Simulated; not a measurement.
# P2Fe2Sr, r2SCANh: a self-consistent calculation at fixed positions

Program: an electronic-structure code (development build), plane waves with its own PAW datasets. The cell is a known structure type with other elements put in, then strained and with its atoms displaced. It was generated, and needn't be a real material.

## Input

Lengths are in Å, energies in eV and positions fractional. Keys for the starting density, mixing and convergence are left out.

```yaml
crystal:
  lattice:
    - [-0.011084, 3.873748, 0.011981]
    - [4.048811, -0.011084, -0.076821]
    - [2.118352, 1.915816, -5.170876]
  atoms:
    - { symbol: P, position: [0.381902, 0.370546, 0.279763] }
    - { symbol: P, position: [0.641754, 0.640415, 0.724559] }
    - { symbol: Fe, position: [0.757357, 0.242775, 0.495489], spin: 4.0 }
    - { symbol: Fe, position: [0.253363, 0.769427, 0.496763], spin: -4.0 }
    - { symbol: Sr, position: [0.999565, 0.996096, 0.007573] }
kpoints:
  mp_grid: { grid: [5, 5, 4], shift: [0, 0, 0] }
magnetization:
  spin_polarized: true
scf:
  occupations: { method: fermi_dirac, width: 0.0458 }
hamiltonian:
  pseudopotentials: { kind: paw }
  xc: r2scanh
basis:
  ecutwfc: 500
```

## Result

- Free energy: -14045.9797 eV per cell, -2809.1959 eV per atom (its zero depends on the PAW datasets)
- Energy extrapolated to zero smearing: -14045.9777 eV per cell
- Valence electrons: 52
- k-points at the start of the run: 51
- Spin: collinear
- Total spin moment of the cell: about 0.0 μB

Electrons near each atom are the smooth valence density's integral over a sphere (radii in Å: P 1.39, Fe 1.40, Sr 1.40). The spheres may overlap, only waves up to 11 Å⁻¹ are summed, and the values aren't ionic charges. The spin moments are the program's own, from other spheres that don't overlap.

| Atom | Electrons | Spin moment, μB |
|---|---|---|
| P 1 | 5.06 | 0.00 |
| P 2 | 4.97 | 0.00 |
| Fe 3 | 16.09 | 2.40 |
| Fe 4 | 16.07 | -2.46 |
| Sr 5 | 8.14 | 0.00 |

Long-wave Fourier components of the smooth valence density, as the integral over the cell of the density times exp(-iG·r), in electrons:

| h k l | d, Å | Re | Im |
|---|---|---|---|
| 0 0 1 | 5.136 | -22.1 | -1.02 |
| 0 1 1 | 3.815 | 0.26 | 0.06 |
| 0 1 0 | 3.717 | 4.45 | 0.18 |
| 1 0 0 | 3.632 | 2.52 | 0.27 |
| 1 0 1 | 3.617 | 2.42 | 0.02 |
| 1 -1 0 | 2.806 | -14.6 | -0.33 |
| 1 1 1 | 2.791 | -14.7 | 0.57 |
| 0 1 2 | 2.664 | 8.30 | -0.41 |
| 1 0 -1 | 2.573 | 5.41 | 0.07 |
| 0 0 2 | 2.568 | 22.1 | 0.73 |
| 0 1 -1 | 2.566 | 4.13 | 0.32 |
| 1 0 2 | 2.558 | 5.92 | -0.56 |
| 1 -1 -1 | 2.495 | 23.5 | -0.29 |
| 1 1 2 | 2.475 | 23.1 | -0.62 |

This state isn't known to be the ground state.
